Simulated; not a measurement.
# Se4O8Yb8, r2SCAN: a self-consistent calculation at fixed positions

Program: an electronic-structure code (development build), plane waves with its own PAW datasets. The cell is disordered. It was generated, and needn't be a real material.

## Input

Lengths are in Å, energies in eV and positions fractional. Keys for the starting density, mixing and convergence are left out.

```yaml
crystal:
  lattice:
    - [6.212992, -2.170096, 0.812956]
    - [1.017899, 7.202717, -0.244906]
    - [-1.051109, 2.381521, 7.003435]
  atoms:
    - { symbol: Se, position: [0.53237, 0.125413, 0.671656] }
    - { symbol: Se, position: [0.591562, 0.054206, 0.391385] }
    - { symbol: Se, position: [0.941162, 0.768876, 0.132265] }
    - { symbol: Se, position: [0.117332, 0.222615, 0.651658] }
    - { symbol: O, position: [0.854719, 0.027992, 0.99146] }
    - { symbol: O, position: [0.210004, 0.779569, 0.293329] }
    - { symbol: O, position: [0.706791, 0.259921, 0.131799] }
    - { symbol: O, position: [0.819746, 0.0776, 0.642546] }
    - { symbol: O, position: [0.736161, 0.670528, 0.49085] }
    - { symbol: O, position: [0.463204, 0.106452, 0.07718] }
    - { symbol: O, position: [0.357265, 0.209828, 0.859786] }
    - { symbol: O, position: [0.115844, 0.556639, 0.177366] }
    - { symbol: Yb, position: [0.351165, 0.336538, 0.346315] }
    - { symbol: Yb, position: [0.014788, 0.952065, 0.433937] }
    - { symbol: Yb, position: [0.841906, 0.409976, 0.391202] }
    - { symbol: Yb, position: [0.310831, 0.606034, 0.609012] }
    - { symbol: Yb, position: [0.080542, 0.343817, 0.965225] }
    - { symbol: Yb, position: [0.543989, 0.777592, 0.189975] }
    - { symbol: Yb, position: [0.75299, 0.627623, 0.82986] }
    - { symbol: Yb, position: [0.209087, 0.868049, 0.853428] }
kpoints:
  mp_grid: { grid: [3, 3, 3], shift: [0.5, 0.5, 0.5] }
magnetization:
  spin_polarized: false
scf:
  occupations: { method: fermi_dirac, width: 0.0213 }
  lower_state_search: "off"
hamiltonian:
  pseudopotentials: { kind: paw }
  xc: r2scan
basis:
  ecutwfc: 500
```

## Result

- Free energy: -136902.6270 eV per cell, -6845.1314 eV per atom (its zero depends on the PAW datasets)
- Energy extrapolated to zero smearing: -136902.6138 eV per cell
- Valence electrons: 304
- k-points at the start of the run: 14
- Spin: not polarised

Electrons near each atom are the smooth valence density's integral over a sphere (radii in Å: Se 1.40, O 0.95, Yb 1.40). The spheres may overlap, only waves up to 11 Å⁻¹ are summed, and the values aren't ionic charges.

| Atom | Electrons |
|---|---|
| Se 1 | 15.24 |
| Se 2 | 15.31 |
| Se 3 | 15.52 |
| Se 4 | 15.54 |
| O 5 | 5.53 |
| O 6 | 5.65 |
| O 7 | 5.47 |
| O 8 | 5.63 |
| O 9 | 5.60 |
| O 10 | 5.44 |
| O 11 | 5.59 |
| O 12 | 5.66 |
| Yb 13 | 22.25 |
| Yb 14 | 22.12 |
| Yb 15 | 22.14 |
| Yb 16 | 22.13 |
| Yb 17 | 22.06 |
| Yb 18 | 22.11 |
| Yb 19 | 22.04 |
| Yb 20 | 22.19 |

Long-wave Fourier components of the smooth valence density, as its integral over the cell times exp(-iG·r), in electrons:

| h k l | d, Å | Re | Im |
|---|---|---|---|
| 0 0 1 | 7.187 | -20.4 | -9.73 |
| 0 1 0 | 6.915 | 2.70 | 3.87 |
| 1 0 0 | 6.484 | 14.9 | -13.1 |
| 0 1 1 | 5.741 | 2.64 | 23.9 |
| 1 -1 0 | 5.198 | 3.06 | -0.18 |
| 1 0 -1 | 5.000 | -8.59 | -9.03 |
| 1 -1 -1 | 4.806 | -10.6 | -9.18 |
| 1 0 1 | 4.648 | 33.9 | 8.53 |
| 0 1 -1 | 4.463 | -6.93 | 17.1 |
| 1 1 0 | 4.369 | -17.8 | 0.53 |
| 1 1 1 | 3.924 | -11.7 | -14.8 |
| 1 -1 1 | 3.794 | 1.30 | 0.17 |
| 0 0 2 | 3.593 | -4.39 | 27.7 |
| 0 1 2 | 3.570 | 20.0 | -25.6 |

This state isn't known to be the ground state.
